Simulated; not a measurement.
# PbO3V, PBEsol with spin-orbit coupling: a self-consistent calculation at fixed positions

Program: an electronic-structure code (development build), plane waves with its own PAW datasets. The cell is a known structure type with other elements put in, at an estimated volume. It was generated, and needn't be a real material.

## Input

Lengths are in Å, energies in eV and positions fractional. Keys for the starting density, mixing and convergence are left out.

```yaml
crystal:
  lattice:
    - [2.864026, 2.86743, 0.0]
    - [2.864026, -2.86743, 0.0]
    - [0.0, 0.0, -4.020334]
  atoms:
    - { symbol: Pb, position: [0.0, 0.0, 0.0] }
    - { symbol: O, position: [0.482, 0.038, 0.5] }
    - { symbol: O, position: [0.962, 0.518, 0.5] }
    - { symbol: O, position: [0.48, 0.52, 0.0] }
    - { symbol: V, position: [0.469, 0.531, 0.5], spin: 2, spin_axis: [0.0, 0.0, -1.0] }
kpoints:
  mp_grid: { grid: [5, 5, 5], shift: [0.0, 0.0, 0.0] }
magnetization:
  noncollinear: true
  spin_orbit: true
scf:
  occupations: { method: fermi_dirac }
hamiltonian:
  pseudopotentials: { kind: paw_fr }
  xc: pbesol
basis:
  ecutwfc: 420
```

## Result

- Free energy: -16361.6588 eV per cell, -3272.3318 eV per atom (its zero depends on the PAW datasets)
- Energy extrapolated to zero smearing: -16361.6304 eV per cell
- Valence electrons: 45
- k-points at the start of the run: 45
- Spin: spinor wavefunctions
- Total spin moment of the cell: about (0.0, 0.0, -0.9) μB

Electrons near each atom are the smooth valence density's integral over a sphere (radii in Å: Pb 1.40, O 0.95, V 1.40). The spheres may overlap, only waves up to 11 Å⁻¹ are summed, and the values aren't ionic charges. The spin moments are the program's own, under a smooth weight round each atom that overlaps its neighbours', so an atom can show some of a neighbour's spin and they needn't add up to the total.

| Atom | Electrons | Spin moment (x, y, z), μB |
|---|---|---|
| Pb 1 | 11.74 | 0.00, 0.00, 0.00 |
| O 2 | 5.57 | 0.00, 0.00, -0.05 |
| O 3 | 5.57 | 0.00, 0.00, -0.05 |
| O 4 | 5.58 | 0.00, 0.00, -0.05 |
| V 5 | 12.63 | 0.00, 0.00, -0.82 |

Long-wave Fourier components of the smooth valence density, as its integral over the cell times exp(-iG·r), in electrons:

| h k l | d, Å | Re | Im |
|---|---|---|---|
| 0 1 0 | 4.053 | -5.27 | 1.88 |
| 1 0 0 | 4.053 | -5.27 | -1.88 |
| 0 0 1 | 4.020 | -5.38 | 0.00 |
| 1 -1 0 | 2.867 | 10.4 | 1.09 |
| 1 1 0 | 2.864 | 10.7 | 0.00 |
| 0 1 1 | 2.854 | 10.6 | -0.45 |
| 0 1 -1 | 2.854 | 10.6 | -0.45 |
| 1 0 1 | 2.854 | 10.6 | 0.45 |
| 1 0 -1 | 2.854 | 10.6 | 0.45 |
| 1 -1 1 | 2.334 | 9.61 | 0.87 |
| 1 -1 -1 | 2.334 | 9.61 | 0.87 |
| 1 1 1 | 2.333 | 9.60 | 0.00 |
| 1 1 -1 | 2.333 | 9.60 | 0.00 |
| 0 2 0 | 2.026 | 18.3 | -5.00 |

This state isn't known to be the ground state.
